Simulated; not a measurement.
# Sc4Ir6B2, a composed functional: a self-consistent calculation at fixed positions

Program: an electronic-structure code (development build), plane waves with its own PAW datasets. The cell is disordered. It was generated, and needn't be a real material.

## Input

Lengths are in Å, energies in eV and positions fractional. Keys for the starting density, mixing and convergence are left out.

```yaml
crystal:
  lattice:
    - [5.450789, -0.659024, -0.04096]
    - [-0.220162, 5.589585, 0.164746]
    - [0.367321, -1.509662, 5.922377]
  atoms:
    - { symbol: Sc, position: [0.656078, 0.592313, 0.139192] }
    - { symbol: Sc, position: [0.73551, 0.055759, 0.412337] }
    - { symbol: Sc, position: [0.320171, 0.008688, 0.212332] }
    - { symbol: Sc, position: [0.271165, 0.767827, 0.780367] }
    - { symbol: Ir, position: [0.668472, 0.527265, 0.640871] }
    - { symbol: Ir, position: [0.766165, 0.968544, 0.804479] }
    - { symbol: Ir, position: [0.076055, 0.342703, 0.141792] }
    - { symbol: Ir, position: [0.011152, 0.724605, 0.418587] }
    - { symbol: Ir, position: [0.09021, 0.372304, 0.545737] }
    - { symbol: Ir, position: [0.444286, 0.231986, 0.852378] }
    - { symbol: B, position: [0.125436, 0.075419, 0.675373] }
    - { symbol: B, position: [0.942854, 0.927348, 0.077306] }
kpoints:
  mp_grid: { grid: [4, 4, 3], shift: [0.0, 0.5, 0.5] }
magnetization:
  spin_polarized: false
scf:
  occupations: { method: fermi_dirac }
  lower_state_search: "off"
hamiltonian:
  pseudopotentials: { kind: paw }
  xc: { exchange: b88, correlation: none }
basis:
  ecutwfc: 420
```

## Result

- Free energy: -79842.7456 eV per cell, -6653.5621 eV per atom (its zero depends on the PAW datasets)
- Energy extrapolated to zero smearing: -79842.5824 eV per cell
- Valence electrons: 152
- k-points at the start of the run: 24
- Spin: not polarised

Electrons near each atom are the smooth valence density's integral over a sphere (radii in Å: Sc 1.40, Ir 1.40, B 1.15). The spheres may overlap, only waves up to 11 Å⁻¹ are summed, and the values aren't ionic charges.

| Atom | Electrons |
|---|---|
| Sc 1 | 9.85 |
| Sc 2 | 10.23 |
| Sc 3 | 10.07 |
| Sc 4 | 10.16 |
| Ir 5 | 16.35 |
| Ir 6 | 16.48 |
| Ir 7 | 16.23 |
| Ir 8 | 16.61 |
| Ir 9 | 16.58 |
| Ir 10 | 16.49 |
| B 11 | 3.35 |
| B 12 | 3.08 |

Long-wave Fourier components of the smooth valence density, as its integral over the cell times exp(-iG·r), in electrons:

| h k l | d, Å | Re | Im |
|---|---|---|---|
| 0 0 1 | 5.965 | -10.2 | 11.6 |
| 1 0 0 | 5.414 | 13.1 | 5.03 |
| 0 1 0 | 5.401 | -3.26 | -6.74 |
| 0 1 -1 | 4.503 | 9.92 | -11.8 |
| 1 -1 0 | 4.136 | 4.98 | -1.34 |
| 1 0 1 | 4.110 | -27.4 | -24.8 |
| 1 0 -1 | 3.915 | -10.4 | 12.2 |
| 1 -1 1 | 3.767 | 8.67 | 5.13 |
| 0 1 1 | 3.641 | 11.5 | -6.57 |
| 1 1 0 | 3.573 | -17.3 | 5.31 |
| 1 1 -1 | 3.221 | 11.0 | -15.6 |
| 1 -1 -1 | 3.121 | 6.22 | -4.76 |
| 0 0 2 | 2.983 | -10.8 | -4.08 |
| 1 1 1 | 2.930 | -11.9 | 6.21 |

This state isn't known to be the ground state.
